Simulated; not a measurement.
# BaSi2O5Cu, PBE: a self-consistent calculation at fixed positions

Program: an electronic-structure code (development build), plane waves with its own PAW datasets. The cell is a known structure type with other elements put in, at an estimated volume. It was generated, and needn't be a real material.

## Input

Lengths are in Å, energies in eV and positions fractional. Keys for the starting density, mixing and convergence are left out.

```yaml
crystal:
  lattice:
    - [3.475758, 4.912155, 0.0]
    - [3.475758, -4.912155, 0.0]
    - [0.455284, 0.0, -4.232246]
  atoms:
    - { symbol: Ba, position: [0.0, 0.0, 0.0] }
    - { symbol: Si, position: [0.4879, 0.8705, 0.6] }
    - { symbol: Si, position: [0.1295, 0.5121, 0.4] }
    - { symbol: O, position: [0.238, 0.762, 0.5] }
    - { symbol: O, position: [0.5411, 0.0853, 0.757] }
    - { symbol: O, position: [0.9147, 0.4589, 0.243] }
    - { symbol: O, position: [0.6666, 0.7608, 0.535] }
    - { symbol: O, position: [0.2392, 0.3334, 0.465] }
    - { symbol: Cu, position: [0.5898, 0.4102, 0.5] }
kpoints:
  mp_grid: { grid: [3, 3, 4], shift: [0.0, 0.0, 0.0] }
magnetization:
  spin_polarized: false
scf:
  occupations: { method: fermi_dirac }
  lower_state_search: "off"
hamiltonian:
  pseudopotentials: { kind: paw }
  xc: pbe
total_charge: 2
basis:
  ecutwfc: 420
```

## Result

- Free energy: -16699.7034 eV per cell, -1855.5226 eV per atom (its zero depends on the PAW datasets)
- Energy extrapolated to zero smearing: -16699.6324 eV per cell
- Valence electrons: 65
- k-points at the start of the run: 14
- Spin: not polarised

Electrons near each atom are the smooth valence density's integral over a sphere (radii in Å: Ba 1.40, Si 1.40, O 0.95, Cu 1.40). The spheres may overlap, only waves up to 11 Å⁻¹ are summed, and the values aren't ionic charges.

| Atom | Electrons |
|---|---|
| Ba 1 | 7.19 |
| Si 2 | 8.34 |
| Si 3 | 8.34 |
| O 4 | 6.08 |
| O 5 | 5.86 |
| O 6 | 5.86 |
| O 7 | 5.87 |
| O 8 | 5.87 |
| Cu 9 | 18.27 |

Long-wave Fourier components of the smooth valence density, as its integral over the cell times exp(-iG·r), in electrons:

| h k l | d, Å | Re | Im |
|---|---|---|---|
| 0 1 0 | 5.653 | -11.0 | -5.33 |
| 1 0 0 | 5.653 | -11.0 | 5.33 |
| 1 -1 0 | 4.912 | 3.44 | -10.0 |
| 0 0 1 | 4.232 | -28.8 | 0.00 |
| 0 1 1 | 3.540 | 18.2 | 12.6 |
| 1 0 1 | 3.540 | 18.2 | -12.6 |
| 1 1 0 | 3.456 | 7.01 | 0.00 |
| 0 1 -1 | 3.254 | 19.6 | -8.96 |
| 1 0 -1 | 3.254 | 19.6 | 8.96 |
| 1 -1 1 | 3.206 | -4.59 | 7.45 |
| 1 -1 -1 | 3.206 | -4.59 | 7.45 |
| 1 -2 0 | 2.959 | 4.78 | 14.1 |
| 2 -1 0 | 2.959 | 4.78 | 14.1 |
| 1 1 1 | 2.829 | -11.9 | 0.00 |

This state isn't known to be the ground state.
